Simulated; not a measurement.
# Yb2Zn4, r2SCANh: a self-consistent calculation at fixed positions

Program: an electronic-structure code (development build), plane waves with its own PAW datasets. The cell is a known structure type with other elements put in, then strained and with its atoms displaced. It was generated, and needn't be a real material.

## Input

Lengths are in Å, energies in eV and positions fractional. Keys for the starting density, mixing and convergence are left out.

```yaml
crystal:
  lattice:
    - [-0.036295, 3.657683, 3.654981]
    - [3.658606, -0.013796, 3.632482]
    - [3.669113, 3.64569, -0.024302]
  atoms:
    - { symbol: Yb, position: [0.967522, 0.005122, 0.039127] }
    - { symbol: Yb, position: [0.230407, 0.248389, 0.264032] }
    - { symbol: Zn, position: [0.591593, 0.658356, 0.611967] }
    - { symbol: Zn, position: [0.142017, 0.6502, 0.588223] }
    - { symbol: Zn, position: [0.618851, 0.622688, 0.156188] }
    - { symbol: Zn, position: [0.632426, 0.144058, 0.541674] }
kpoints:
  mp_grid: { grid: [3, 3, 3], shift: [0, 0, 0] }
magnetization:
  spin_polarized: false
scf:
  occupations: { method: fermi_dirac }
hamiltonian:
  pseudopotentials: { kind: paw }
  xc: r2scanh
basis:
  ecutwfc: 500
```

## Result

The hybrid ran on the mesh above. Its free energy and density were then corrected to a 4×4×4 mesh, by adding the change that an r2SCAN run showed between the two meshes.

- Free energy: -40907.5995 eV per cell, -6817.9333 eV per atom (its zero depends on the PAW datasets)
- Valence electrons: 96
- k-points at the start of the run: 14
- Spin: not polarised

Electrons near each atom are the smooth valence density's integral over a sphere (radii in Å: Yb 1.40, Zn 1.40). The spheres may overlap, only waves up to 11 Å⁻¹ are summed, and the values aren't ionic charges.

| Atom | Electrons |
|---|---|
| Yb 1 | 22.30 |
| Yb 2 | 22.28 |
| Zn 3 | 11.63 |
| Zn 4 | 11.63 |
| Zn 5 | 11.69 |
| Zn 6 | 11.74 |

Long-wave Fourier components of the smooth valence density, as its integral over the cell times exp(-iG·r), in electrons:

| h k l | d, Å | Re | Im |
|---|---|---|---|
| 1 0 0 | 4.260 | 5.36 | -3.59 |
| 0 0 1 | 4.241 | -2.97 | -18.2 |
| 0 1 0 | 4.225 | 7.41 | -4.56 |
| 1 1 1 | 4.204 | 5.61 | 3.79 |
| 0 1 1 | 3.682 | -3.22 | -4.44 |
| 1 0 1 | 3.659 | 7.33 | -0.14 |
| 1 1 0 | 3.656 | 4.41 | 0.25 |
| 1 0 -1 | 2.611 | 27.5 | 7.26 |
| 1 -1 0 | 2.604 | 28.8 | 7.59 |
| 0 1 -1 | 2.587 | 30.2 | 2.52 |
| 1 1 2 | 2.586 | 26.6 | 3.45 |
| 2 1 1 | 2.585 | 29.5 | 4.84 |
| 1 2 1 | 2.578 | 29.7 | -4.07 |
| 1 -1 -1 | 2.229 | 22.1 | 25.0 |

This state isn't known to be the ground state.
